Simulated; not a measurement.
# KO2Tl, HSE06: a self-consistent calculation at fixed positions

Program: an electronic-structure code (development build), plane waves with its own PAW datasets. The cell is a known structure type with other elements put in, at an estimated volume. It was generated, and needn't be a real material.

## Input

Lengths are in Å, energies in eV and positions fractional. Keys for the starting density, mixing and convergence are left out.

```yaml
crystal:
  lattice:
    - [3.309324, 0.0, 0.0]
    - [-1.654662, 2.865971, 0.0]
    - [-1.654662, 0.955324, 6.483405]
  atoms:
    - { symbol: K, position: [0.0, 0.0, 0.0] }
    - { symbol: O, position: [0.2241, 0.7759, 0.6723] }
    - { symbol: O, position: [0.7759, 0.2241, 0.3277] }
    - { symbol: Tl, position: [0.5, 0.5, 0.5] }
kpoints:
  mp_grid: { grid: [4, 4, 2], shift: [0, 0, 0] }
magnetization:
  spin_polarized: false
scf:
  occupations: { method: fermi_dirac }
hamiltonian:
  pseudopotentials: { kind: paw }
  xc: hse06
basis:
  ecutwfc: 420
```

## Result

The hybrid ran on the mesh above. Its free energy and density were then corrected to a 6×6×3 mesh, by adding the change that a PBE run showed between the two meshes.

- Free energy: -14119.1281 eV per cell, -3529.7820 eV per atom (its zero depends on the PAW datasets)
- Valence electrons: 34
- k-points at the start of the run: 14
- Spin: not polarised

Electrons near each atom are the smooth valence density's integral over a sphere (radii in Å: K 1.40, O 0.95, Tl 1.40). The spheres may overlap, only waves up to 11 Å⁻¹ are summed, and the values aren't ionic charges.

| Atom | Electrons |
|---|---|
| K 1 | 7.87 |
| O 2 | 5.68 |
| O 3 | 5.68 |
| Tl 4 | 11.47 |

Long-wave Fourier components of the smooth valence density, as its integral over the cell times exp(-iG·r), in electrons:

| h k l | d, Å | Re | Im |
|---|---|---|---|
| 0 0 1 | 6.483 | -8.86 | 0.00 |
| 0 0 2 | 3.242 | 7.32 | 0.00 |
| 0 1 0 | 2.835 | -0.29 | 0.00 |
| 1 0 0 | 2.835 | -0.29 | 0.00 |
| 1 -1 -1 | 2.835 | -0.29 | 0.00 |
| 1 0 -1 | 2.749 | 2.81 | 0.00 |
| 1 -1 0 | 2.749 | 2.81 | 0.00 |
| 0 1 1 | 2.749 | 2.81 | 0.00 |
| 0 1 -1 | 2.469 | 15.9 | 0.00 |
| 1 0 1 | 2.469 | 15.9 | 0.00 |
| 1 -1 -2 | 2.469 | 15.9 | 0.00 |
| 0 1 2 | 2.307 | 3.93 | 0.00 |
| 1 0 -2 | 2.307 | 3.93 | 0.00 |
| 1 -1 1 | 2.307 | 3.93 | 0.00 |

This state isn't known to be the ground state.
